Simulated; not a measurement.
# F11Y2TiNa, PBE: a self-consistent calculation at fixed positions

Program: an electronic-structure code (development build), plane waves with its own PAW datasets. The cell is a slab in vacuum. It was generated, and needn't be a real material.

## Input

Lengths are in Å, energies in eV and positions fractional. Keys for the starting density, mixing and convergence are left out.

```yaml
crystal:
  lattice:
    - [7.857766, 0.0, 0.0]
    - [1.955241, -5.356277, 0.0]
    - [0.0, 0.0, 13.418036]
  atoms:
    - { symbol: F, position: [0.047697, 0.374009, 0.256799] }
    - { symbol: F, position: [0.133549, 0.787998, 0.041695] }
    - { symbol: "Y", position: [0.023087, 0.629916, 0.369136] }
    - { symbol: "Y", position: [0.433313, 0.664056, 0.364056] }
    - { symbol: Ti, position: [0.594163, 0.115973, 0.167] }
    - { symbol: F, position: [0.701956, 0.647196, 0.371762] }
    - { symbol: F, position: [0.832139, 0.945525, 0.261281] }
    - { symbol: F, position: [0.458774, 0.941439, 0.250691] }
    - { symbol: F, position: [0.342064, 0.200384, 0.078302] }
    - { symbol: F, position: [0.718052, 0.254531, 0.075109] }
    - { symbol: F, position: [0.179345, 0.795958, 0.281974] }
    - { symbol: F, position: [0.053514, 0.310716, 0.026273] }
    - { symbol: Na, position: [0.131931, 0.072289, 0.173868] }
    - { symbol: F, position: [0.485266, 0.365906, 0.261019] }
    - { symbol: F, position: [0.681005, 0.706593, 0.063378] }
kpoints:
  mp_grid: { grid: [3, 4, 1], shift: [0.5, 0.5, 0.0] }
magnetization:
  spin_polarized: false
scf:
  occupations: { method: fermi_dirac }
  lower_state_search: "off"
hamiltonian:
  pseudopotentials: { kind: paw }
  xc: pbe
basis:
  ecutwfc: 420
```

## Result

- Free energy: -20580.6573 eV per cell, -1372.0438 eV per atom (its zero depends on the PAW datasets)
- Energy extrapolated to zero smearing: -20580.4405 eV per cell
- Valence electrons: 120
- k-points at the start of the run: 6
- Spin: not polarised

Electrons near each atom are the smooth valence density's integral over a sphere (radii in Å: F 0.96, Y 1.40, Ti 1.40, Na 1.40). The spheres may overlap, only waves up to 11 Å⁻¹ are summed, and the values aren't ionic charges.

| Atom | Electrons |
|---|---|
| F 1 | 6.70 |
| F 2 | 6.42 |
| Y 3 | 8.86 |
| Y 4 | 8.95 |
| Ti 5 | 10.98 |
| F 6 | 6.71 |
| F 7 | 6.66 |
| F 8 | 6.72 |
| F 9 | 6.53 |
| F 10 | 6.57 |
| F 11 | 6.75 |
| F 12 | 6.40 |
| Na 13 | 8.61 |
| F 14 | 6.76 |
| F 15 | 6.47 |

Long-wave Fourier components of the smooth valence density, as its integral over the cell times exp(-iG·r), in electrons:

| h k l | d, Å | Re | Im |
|---|---|---|---|
| 0 0 1 | 13.418 | 21.5 | -84.5 |
| 1 0 0 | 7.381 | -1.84 | -3.79 |
| 0 0 2 | 6.709 | -20.4 | -7.37 |
| 1 0 1 | 6.467 | -0.63 | 4.67 |
| 1 0 -1 | 6.467 | 4.91 | -5.93 |
| 0 1 0 | 5.356 | 4.83 | 3.54 |
| 1 1 0 | 5.280 | -5.07 | 0.95 |
| 0 1 1 | 4.975 | 17.4 | -30.1 |
| 0 1 -1 | 4.975 | 11.4 | -14.7 |
| 1 0 2 | 4.965 | 8.18 | 7.29 |
| 1 0 -2 | 4.965 | 5.52 | -0.68 |
| 1 1 1 | 4.914 | 0.80 | 1.36 |
| 1 1 -1 | 4.914 | -7.20 | -3.24 |
| 0 0 3 | 4.473 | 21.5 | -7.18 |

This state isn't known to be the ground state.
